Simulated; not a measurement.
# Y2Ge2In2, PBEsol with spin-orbit coupling: a self-consistent calculation at fixed positions

Program: an electronic-structure code (development build), plane waves with its own PAW datasets. The cell is a known structure type with other elements put in, then strained and with its atoms displaced. It was generated, and needn't be a real material.

## Input

Lengths are in Å, energies in eV and positions fractional. Keys for the starting density, mixing and convergence are left out.

```yaml
crystal:
  lattice:
    - [4.218553, -0.018396, 0.004574]
    - [2.132985, -5.466802, 0.048492]
    - [-0.00651, 0.051026, -6.000689]
  atoms:
    - { symbol: "Y", position: [0.303465, 0.366888, 0.736946] }
    - { symbol: "Y", position: [0.669147, 0.642217, 0.234211] }
    - { symbol: Ge, position: [0.628563, 0.792049, 0.721731] }
    - { symbol: Ge, position: [0.384937, 0.218174, 0.259906] }
    - { symbol: In, position: [0.032604, 0.963858, 0.982247] }
    - { symbol: In, position: [0.965293, 0.00637, 0.467757] }
kpoints:
  mp_grid: { grid: [5, 4, 3], shift: [0.5, 0.5, 0.5] }
magnetization:
  noncollinear: true
  spin_orbit: true
scf:
  occupations: { method: fermi_dirac, width: 0.024 }
hamiltonian:
  pseudopotentials: { kind: paw_fr }
  xc: pbesol
basis:
  ecutwfc: 420
```

## Result

- Free energy: -27156.4765 eV per cell, -4526.0794 eV per atom (its zero depends on the PAW datasets)
- Energy extrapolated to zero smearing: -27156.4745 eV per cell
- Valence electrons: 76
- k-points at the start of the run: 30
- Spin: spinor wavefunctions, with every site's spin moment under 0.01 μB

Electrons near each atom are the smooth valence density's integral over a sphere (radii in Å: Y 1.40, Ge 1.40, In 1.40). The spheres may overlap, only waves up to 11 Å⁻¹ are summed, and the values aren't ionic charges.

| Atom | Electrons |
|---|---|
| Y 1 | 8.84 |
| Y 2 | 8.89 |
| Ge 3 | 13.03 |
| Ge 4 | 13.02 |
| In 5 | 11.59 |
| In 6 | 11.65 |

Long-wave Fourier components of the smooth valence density, as its integral over the cell times exp(-iG·r), in electrons:

| h k l | d, Å | Re | Im |
|---|---|---|---|
| 0 0 1 | 6.000 | -2.70 | -1.17 |
| 0 1 0 | 5.457 | 16.0 | 2.13 |
| 0 1 -1 | 4.072 | 10.5 | 2.73 |
| 0 1 1 | 4.003 | -12.1 | 1.67 |
| 1 1 0 | 3.946 | -6.12 | 2.89 |
| 1 0 0 | 3.923 | -3.48 | 0.31 |
| 1 1 -1 | 3.309 | 1.43 | 0.32 |
| 1 0 1 | 3.290 | -1.38 | -2.44 |
| 1 1 1 | 3.285 | 3.33 | -3.70 |
| 1 0 -1 | 3.277 | 4.88 | -4.20 |
| 0 0 2 | 3.000 | -14.6 | 0.62 |
| 1 2 0 | 2.767 | 28.9 | 2.28 |
| 1 -1 0 | 2.743 | 31.1 | -0.23 |
| 0 2 0 | 2.728 | -4.78 | 3.60 |

This state isn't known to be the ground state.
